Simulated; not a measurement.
# F5FeNb, PBE +U: a self-consistent calculation at fixed positions

Program: an electronic-structure code (development build), plane waves with its own PAW datasets. The cell is a crystal's, with a point defect. It was generated, and needn't be a real material.

## Input

Lengths are in Å, energies in eV and positions fractional. Keys for the starting density, mixing and convergence are left out.

```yaml
crystal:
  lattice:
    - [5.342163, -0.00736, -0.003558]
    - [-2.677455, 4.663034, -0.013775]
    - [-2.676285, 1.541255, 4.616009]
  atoms:
    - { symbol: F, position: [0.751077, 0.841374, 0.25438], spin: 0.0 }
    - { symbol: F, position: [0.168801, 0.657715, 0.249876], spin: 0.0 }
    - { symbol: F, position: [0.652637, 0.748255, 0.733625], spin: 0.0 }
    - { symbol: F, position: [0.252727, 0.17343, 0.734845], spin: 0.0 }
    - { symbol: F, position: [0.836935, 0.3402, 0.744094], spin: 0.0 }
    - { symbol: Fe, position: [0.002611, 0.997347, 0.997205], spin: 4.0 }
    - { symbol: Nb, position: [0.505514, 0.503307, 0.500964], spin: -1.0 }
kpoints:
  mp_grid: { grid: [4, 4, 4], shift: [0.0, 0.5, 0.5] }
magnetization:
  spin_polarized: true
scf:
  occupations: { method: fermi_dirac }
hamiltonian:
  pseudopotentials: { kind: paw }
  xc: pbe
  hubbard:
    projectors: all-electron-ortho-atomic
    sites:
      - { species: Fe, l: d, u_eff: 3.9 }
      - { species: Nb, l: d, u_eff: 2.57 }
    double_counting: amf
total_charge: -1
basis:
  ecutwfc: 420
```

## Result

- Free energy: -13072.2026 eV per cell, -1867.4575 eV per atom (its zero depends on the PAW datasets)
- Energy extrapolated to zero smearing: -13072.1968 eV per cell
- Valence electrons: 65
- k-points at the start of the run: 32
- Spin: collinear
- Total spin moment of the cell: about 1.0 μB

Electrons near each atom are the smooth valence density's integral over a sphere (radii in Å: F 0.96, Fe 1.40, Nb 1.40). The spheres may overlap, only waves up to 11 Å⁻¹ are summed, and the values aren't ionic charges. The spin moments are the program's own, from other spheres that don't overlap.

| Atom | Electrons | Spin moment, μB |
|---|---|---|
| F 1 | 6.79 | 0.00 |
| F 2 | 6.80 | 0.01 |
| F 3 | 6.82 | 0.01 |
| F 4 | 6.80 | -0.01 |
| F 5 | 6.79 | 0.02 |
| Fe 6 | 15.62 | 0.33 |
| Nb 7 | 12.18 | 0.03 |

Long-wave Fourier components of the smooth valence density, as its integral over the cell times exp(-iG·r), in electrons:

| h k l | d, Å | Re | Im |
|---|---|---|---|
| 0 0 1 | 4.619 | 2.46 | 6.52 |
| 0 1 0 | 4.425 | 3.55 | 6.29 |
| 1 -1 -1 | 4.397 | -0.20 | -6.05 |
| 1 0 0 | 4.385 | 6.76 | 5.06 |
| 1 -1 0 | 3.859 | 24.6 | 3.57 |
| 1 0 -1 | 3.857 | 24.8 | 2.41 |
| 0 1 1 | 3.854 | 35.3 | -0.39 |
| 0 1 -1 | 2.789 | 4.44 | 0.25 |
| 1 -1 -2 | 2.773 | 14.4 | -3.11 |
| 1 0 1 | 2.768 | 14.4 | -3.54 |
| 1 -2 -1 | 2.688 | 8.02 | -2.39 |
| 1 1 0 | 2.682 | 8.15 | -2.91 |
| 2 -1 -1 | 2.671 | 1.48 | 4.24 |
| 1 0 -2 | 2.383 | 2.81 | -4.56 |

This state isn't known to be the ground state.
